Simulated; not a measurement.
# Ni3Ta, r2SCAN with spin-orbit coupling: a self-consistent calculation at fixed positions

Program: an electronic-structure code (development build), plane waves with its own PAW datasets. The cell is strained, with displaced atoms. It was generated, and needn't be a real material.

## Input

Lengths are in Å, energies in eV and positions fractional. Keys for the starting density, mixing and convergence are left out.

```yaml
crystal:
  lattice:
    - [-0.015048, 3.626778, -0.029432]
    - [3.582743, -0.015048, -0.012783]
    - [1.796984, 1.836112, -3.753786]
  atoms:
    - { symbol: Ni, position: [0.746913, 0.250678, 0.506128] }
    - { symbol: Ni, position: [0.243404, 0.742686, 0.489139] }
    - { symbol: Ta, position: [0.000289, 0.006846, 0.000601] }
    - { symbol: Ni, position: [0.494381, 0.496612, 0.001277] }
kpoints:
  mp_grid: { grid: [6, 6, 5], shift: [0.0, 0.5, 0.5] }
magnetization:
  noncollinear: true
  spin_orbit: true
scf:
  occupations: { method: fermi_dirac }
hamiltonian:
  pseudopotentials: { kind: paw_fr }
  xc: r2scan
basis:
  ecutwfc: 500
```

## Result

- Free energy: -27453.0723 eV per cell, -6863.2681 eV per atom (its zero depends on the PAW datasets)
- Energy extrapolated to zero smearing: -27453.0464 eV per cell
- Valence electrons: 67
- k-points at the start of the run: 90
- Spin: spinor wavefunctions, with every site's spin moment under 0.01 μB

Electrons near each atom are the smooth valence density's integral over a sphere (radii in Å: Ni 1.38, Ta 1.40). The spheres may overlap, only waves up to 11 Å⁻¹ are summed, and the values aren't ionic charges.

| Atom | Electrons |
|---|---|
| Ni 1 | 18.07 |
| Ni 2 | 18.07 |
| Ta 3 | 11.45 |
| Ni 4 | 18.11 |

Long-wave Fourier components of the smooth valence density, as its integral over the cell times exp(-iG·r), in electrons:

| h k l | d, Å | Re | Im |
|---|---|---|---|
| 0 0 1 | 3.732 | -6.74 | -0.60 |
| 1 0 1 | 3.283 | -8.82 | -0.52 |
| 1 0 0 | 3.241 | -6.70 | -0.51 |
| 0 1 1 | 3.239 | -4.80 | -0.45 |
| 0 1 0 | 3.221 | -7.74 | -0.63 |
| 1 -1 0 | 2.559 | -7.23 | 0.15 |
| 1 1 1 | 2.538 | -7.09 | -1.29 |
| 1 -1 1 | 2.117 | 36.6 | 0.74 |
| 1 1 2 | 2.115 | 36.3 | 2.00 |
| 1 -1 -1 | 2.105 | 36.4 | 0.29 |
| 1 1 0 | 2.083 | 36.0 | 1.55 |
| 1 0 2 | 2.067 | -4.56 | -0.09 |
| 0 1 2 | 2.050 | -9.88 | -0.39 |
| 0 1 -1 | 2.037 | -7.66 | -0.46 |

This state isn't known to be the ground state.
